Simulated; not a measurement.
# Cr2Te2, a composed functional: a self-consistent calculation at fixed positions

Program: an electronic-structure code (development build), plane waves with its own PAW datasets. The cell is strained, with displaced atoms. It was generated, and needn't be a real material.

## Input

Lengths are in Å, energies in eV and positions fractional. Keys for the starting density, mixing and convergence are left out.

```yaml
crystal:
  lattice:
    - [3.680871, 0.020101, -0.034944]
    - [-1.823027, 3.159154, 0.032081]
    - [-0.053476, 0.025816, 5.844313]
  atoms:
    - { symbol: Cr, position: [0.985061, 0.990533, 0.999308], spin: 3.0 }
    - { symbol: Cr, position: [0.992625, 0.997575, 0.500664], spin: -3.0 }
    - { symbol: Te, position: [0.345715, 0.670991, 0.259955], spin: 0.0 }
    - { symbol: Te, position: [0.671499, 0.328206, 0.751508], spin: 0.0 }
kpoints:
  mp_grid: { grid: [3, 3, 2], shift: [0, 0, 0] }
magnetization:
  spin_polarized: true
scf:
  occupations: { method: fermi_dirac }
hamiltonian:
  pseudopotentials: { kind: paw }
  xc: { preset: r2scan0, exx: 0.26 }
basis:
  ecutwfc: 500
```

## Result

The hybrid ran on the mesh above. Its free energy and density were then corrected to a 6×6×3 mesh, by adding the change that an r2SCAN run showed between the two meshes.

- Free energy: -20751.1186 eV per cell, -5187.7797 eV per atom (its zero depends on the PAW datasets)
- Valence electrons: 60
- k-points at the start of the run: 10
- Spin: collinear
- Total spin moment of the cell: about 0.6 μB

Electrons near each atom are the smooth valence density's integral over a sphere (radii in Å: Cr 1.40, Te 1.40). The spheres may overlap, only waves up to 11 Å⁻¹ are summed, and the values aren't ionic charges. The spin moments are the program's own, from other spheres that don't overlap.

| Atom | Electrons | Spin moment, μB |
|---|---|---|
| Cr 1 | 13.72 | 3.63 |
| Cr 2 | 13.75 | -2.28 |
| Te 3 | 14.61 | -0.02 |
| Te 4 | 14.62 | -0.02 |

Long-wave Fourier components of the smooth valence density, as its integral over the cell times exp(-iG·r), in electrons:

| h k l | d, Å | Re | Im |
|---|---|---|---|
| 0 0 1 | 5.843 | -0.71 | 0.13 |
| 1 0 0 | 3.198 | 9.29 | 1.95 |
| 0 1 0 | 3.169 | 10.2 | 0.71 |
| 1 -1 0 | 3.167 | 9.59 | 1.21 |
| 0 0 2 | 2.922 | 0.23 | 1.34 |
| 1 0 -1 | 2.819 | 15.5 | 0.08 |
| 1 -1 -1 | 2.809 | -15.0 | 0.26 |
| 0 1 1 | 2.796 | 15.8 | -0.05 |
| 1 0 1 | 2.792 | -14.7 | 1.84 |
| 0 1 -1 | 2.775 | -15.1 | -0.26 |
| 1 -1 1 | 2.761 | 15.3 | -1.31 |
| 1 -1 -2 | 2.170 | 21.8 | 0.58 |
| 1 0 -2 | 2.170 | 20.8 | 1.13 |
| 0 1 2 | 2.158 | 20.0 | 0.16 |

This state isn't known to be the ground state.
